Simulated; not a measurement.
# SrSi2Pt2, PBE: a self-consistent calculation at fixed positions

Program: an electronic-structure code (development build), plane waves with its own PAW datasets. The cell is a known structure type with other elements put in, at an estimated volume. It was generated, and needn't be a real material.

## Input

Lengths are in Å, energies in eV and positions fractional. Keys for the starting density, mixing and convergence are left out.

```yaml
crystal:
  lattice:
    - [0.0, 4.231129, 0.0]
    - [4.231129, 0.0, 0.0]
    - [2.115564, 2.115564, -5.014993]
  atoms:
    - { symbol: Sr, position: [0.0, 0.0, 0.0] }
    - { symbol: Si, position: [0.375, 0.375, 0.25] }
    - { symbol: Si, position: [0.625, 0.625, 0.75] }
    - { symbol: Pt, position: [0.75, 0.25, 0.5] }
    - { symbol: Pt, position: [0.25, 0.75, 0.5] }
kpoints:
  mp_grid: { grid: [5, 5, 4], shift: [0.5, 0.5, 0.0] }
magnetization:
  spin_polarized: false
scf:
  occupations: { method: fermi_dirac }
  lower_state_search: "off"
hamiltonian:
  pseudopotentials: { kind: paw }
  xc: pbe
basis:
  ecutwfc: 420
```

## Result

- Free energy: -29866.0929 eV per cell, -5973.2186 eV per atom (its zero depends on the PAW datasets)
- Energy extrapolated to zero smearing: -29866.0389 eV per cell
- Valence electrons: 54
- k-points at the start of the run: 33
- Spin: not polarised

Electrons near each atom are the smooth valence density's integral over a sphere (radii in Å: Sr 1.40, Si 1.40, Pt 1.40). The spheres may overlap, only waves up to 11 Å⁻¹ are summed, and the values aren't ionic charges.

| Atom | Electrons |
|---|---|
| Sr 1 | 8.15 |
| Si 2 | 3.73 |
| Si 3 | 3.73 |
| Pt 4 | 17.20 |
| Pt 5 | 17.20 |

Long-wave Fourier components of the smooth valence density, as its integral over the cell times exp(-iG·r), in electrons:

| h k l | d, Å | Re | Im |
|---|---|---|---|
| 0 0 1 | 5.015 | -22.5 | 0.00 |
| 0 1 0 | 3.898 | 3.41 | 0.00 |
| 0 1 1 | 3.898 | 3.41 | 0.00 |
| 1 0 0 | 3.898 | 3.41 | 0.00 |
| 1 0 1 | 3.898 | 3.41 | 0.00 |
| 1 1 1 | 2.992 | -15.0 | 0.00 |
| 1 -1 0 | 2.992 | -15.0 | 0.00 |
| 0 1 2 | 2.623 | 4.77 | 0.00 |
| 0 1 -1 | 2.623 | 4.77 | 0.00 |
| 1 0 2 | 2.623 | 4.77 | 0.00 |
| 1 0 -1 | 2.623 | 4.77 | 0.00 |
| 1 -1 1 | 2.569 | 22.1 | 0.00 |
| 1 -1 -1 | 2.569 | 22.1 | 0.00 |
| 1 1 0 | 2.569 | 22.1 | 0.00 |

This state isn't known to be the ground state.
